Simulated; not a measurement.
# Dy3Pb3Au3, PBE: a self-consistent calculation at fixed positions

Program: an electronic-structure code (development build), plane waves with its own PAW datasets. The cell is a slab in vacuum. It was generated, and needn't be a real material.

## Input

Lengths are in Å, energies in eV and positions fractional. Keys for the starting density, mixing and convergence are left out.

```yaml
crystal:
  lattice:
    - [8.024661, 0.0, 0.0]
    - [4.111772, 6.985183, 0.0]
    - [0.0, 0.0, 14.474333]
  atoms:
    - { symbol: Dy, position: [0.585431, 0.423943, 0.212843] }
    - { symbol: Dy, position: [0.41338, 0.020748, 0.224618] }
    - { symbol: Dy, position: [0.005478, 0.579041, 0.213792] }
    - { symbol: Pb, position: [0.256324, 0.756963, 0.081175] }
    - { symbol: Pb, position: [0.754339, 0.013524, 0.063905] }
    - { symbol: Pb, position: [0.00262, 0.231925, 0.075914] }
    - { symbol: Au, position: [0.347959, 0.335901, 0.064719] }
    - { symbol: Au, position: [0.665475, 0.672413, 0.067867] }
    - { symbol: Au, position: [0.016116, 0.980942, 0.213467] }
kpoints:
  mp_grid: { grid: [3, 3, 1], shift: [0.5, 0.0, 0.0] }
magnetization:
  spin_polarized: false
scf:
  occupations: { method: fermi_dirac }
  lower_state_search: "off"
hamiltonian:
  pseudopotentials: { kind: paw }
  xc: pbe
basis:
  ecutwfc: 420
```

## Result

- Free energy: -106971.8120 eV per cell, -11885.7569 eV per atom (its zero depends on the PAW datasets)
- Energy extrapolated to zero smearing: -106970.5206 eV per cell
- Valence electrons: 159
- k-points at the start of the run: 5
- Spin: not polarised

Electrons near each atom are the smooth valence density's integral over a sphere (radii in Å: Dy 1.40, Pb 1.40, Au 1.40). The spheres may overlap, only waves up to 11 Å⁻¹ are summed, and the values aren't ionic charges.

| Atom | Electrons |
|---|---|
| Dy 1 | 17.80 |
| Dy 2 | 17.77 |
| Dy 3 | 17.78 |
| Pb 4 | 12.05 |
| Pb 5 | 11.97 |
| Pb 6 | 12.00 |
| Au 7 | 17.74 |
| Au 8 | 17.73 |
| Au 9 | 17.84 |

Long-wave Fourier components of the smooth valence density, as the integral over the cell of the density times exp(-iG·r), in electrons:

| h k l | d, Å | Re | Im |
|---|---|---|---|
| 0 0 1 | 14.474 | 86.8 | -108 |
| 0 0 2 | 7.237 | -19.5 | -84.9 |
| 1 1 0 | 7.001 | 2.14 | 1.19 |
| 0 1 0 | 6.985 | 0.46 | -0.50 |
| 1 0 0 | 6.915 | -2.17 | -1.91 |
| 1 1 1 | 6.303 | -0.08 | -2.22 |
| 1 1 -1 | 6.303 | 0.20 | 4.80 |
| 0 1 1 | 6.291 | -2.82 | -2.92 |
| 0 1 -1 | 6.291 | -3.68 | 1.57 |
| 1 0 1 | 6.240 | -7.72 | -0.95 |
| 1 0 -1 | 6.240 | -1.35 | 3.16 |
| 1 1 2 | 5.032 | -4.89 | -2.14 |
| 1 1 -2 | 5.032 | -4.50 | 4.63 |
| 0 1 2 | 5.026 | -5.06 | 1.96 |

This state isn't known to be the ground state. Spin polarisation was switched off, and a magnetic state may lie much lower.
